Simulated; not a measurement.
# O2Ca5CuS, PBE +U: a self-consistent calculation at fixed positions

Program: an electronic-structure code (development build), plane waves with its own PAW datasets. The cell is a known structure type with other elements put in, at an estimated volume. It was generated, and needn't be a real material.

## Input

Lengths are in Å, energies in eV and positions fractional. Keys for the starting density, mixing and convergence are left out.

```yaml
crystal:
  lattice:
    - [4.77375034, 0.0, 0.0]
    - [0.0, 4.77375034, 0.0]
    - [0.0, 0.0, 8.59474426]
  atoms:
    - { symbol: O, position: [0.0, 0.0, 0.2198] }
    - { symbol: O, position: [0.0, 0.0, 0.7802] }
    - { symbol: Ca, position: [0.5, 0.0, 0.2622] }
    - { symbol: Ca, position: [0.0, 0.5, 0.2622] }
    - { symbol: Ca, position: [0.5, 0.0, 0.7378] }
    - { symbol: Ca, position: [0.0, 0.5, 0.7378] }
    - { symbol: Cu, position: [0.0, 0.0, 0.0] }
    - { symbol: Ca, position: [0.0, 0.0, 0.5] }
    - { symbol: S, position: [0.5, 0.5, 0.5] }
kpoints:
  mp_grid: { grid: [4, 4, 2], shift: [0.5, 0.5, 0.5] }
magnetization:
  spin_polarized: false
scf:
  occupations: { method: methfessel_paxton, width: 0.0894 }
hamiltonian:
  pseudopotentials: { kind: paw }
  xc: pbe
  hubbard:
    projectors: all-electron-ortho-atomic
    sites:
      - { species: Cu, l: d, u_eff: 3.85 }
      - { species: S, l: p, u_eff: 0.0 }
    v: [{ species: [Cu, S], l: [d, p], v: 0.78, r_cut: 6.558 }]
total_charge: 2
basis:
  ecutwfc: 420
```

## Result

- Free energy: -17767.9877 eV per cell, -1974.2209 eV per atom (its zero depends on the PAW datasets)
- Energy extrapolated to zero smearing: -17767.9892 eV per cell
- Valence electrons: 85
- k-points at the start of the run: 3
- Spin: not polarised

Electrons near each atom are the smooth valence density's integral over a sphere (radii in Å: O 0.95, Ca 1.40, Cu 1.40, S 1.32). The spheres may overlap, only waves up to 11 Å⁻¹ are summed, and the values aren't ionic charges.

| Atom | Electrons |
|---|---|
| O 1 | 5.64 |
| O 2 | 5.64 |
| Ca 3 | 8.41 |
| Ca 4 | 8.41 |
| Ca 5 | 8.41 |
| Ca 6 | 8.41 |
| Cu 7 | 18.75 |
| Ca 8 | 8.55 |
| S 9 | 5.14 |

Long-wave Fourier components of the smooth valence density, as its integral over the cell times exp(-iG·r), in electrons:

| h k l | d, Å | Re | Im |
|---|---|---|---|
| 0 0 1 | 8.595 | 3.29 | 0.00 |
| 0 1 0 | 4.774 | 30.8 | 0.00 |
| 1 0 0 | 4.774 | 30.8 | 0.00 |
| 0 0 2 | 4.297 | -10.0 | 0.00 |
| 0 1 1 | 4.173 | 15.2 | 0.00 |
| 0 1 -1 | 4.173 | 15.2 | 0.00 |
| 1 0 1 | 4.173 | 15.2 | 0.00 |
| 1 0 -1 | 4.173 | 15.2 | 0.00 |
| 1 1 0 | 3.376 | 9.75 | 0.00 |
| 1 -1 0 | 3.376 | 9.75 | 0.00 |
| 0 1 2 | 3.194 | 9.04 | 0.00 |
| 0 1 -2 | 3.194 | 9.04 | 0.00 |
| 1 0 2 | 3.194 | 9.04 | 0.00 |
| 1 0 -2 | 3.194 | 9.04 | 0.00 |

This state isn't known to be the ground state.
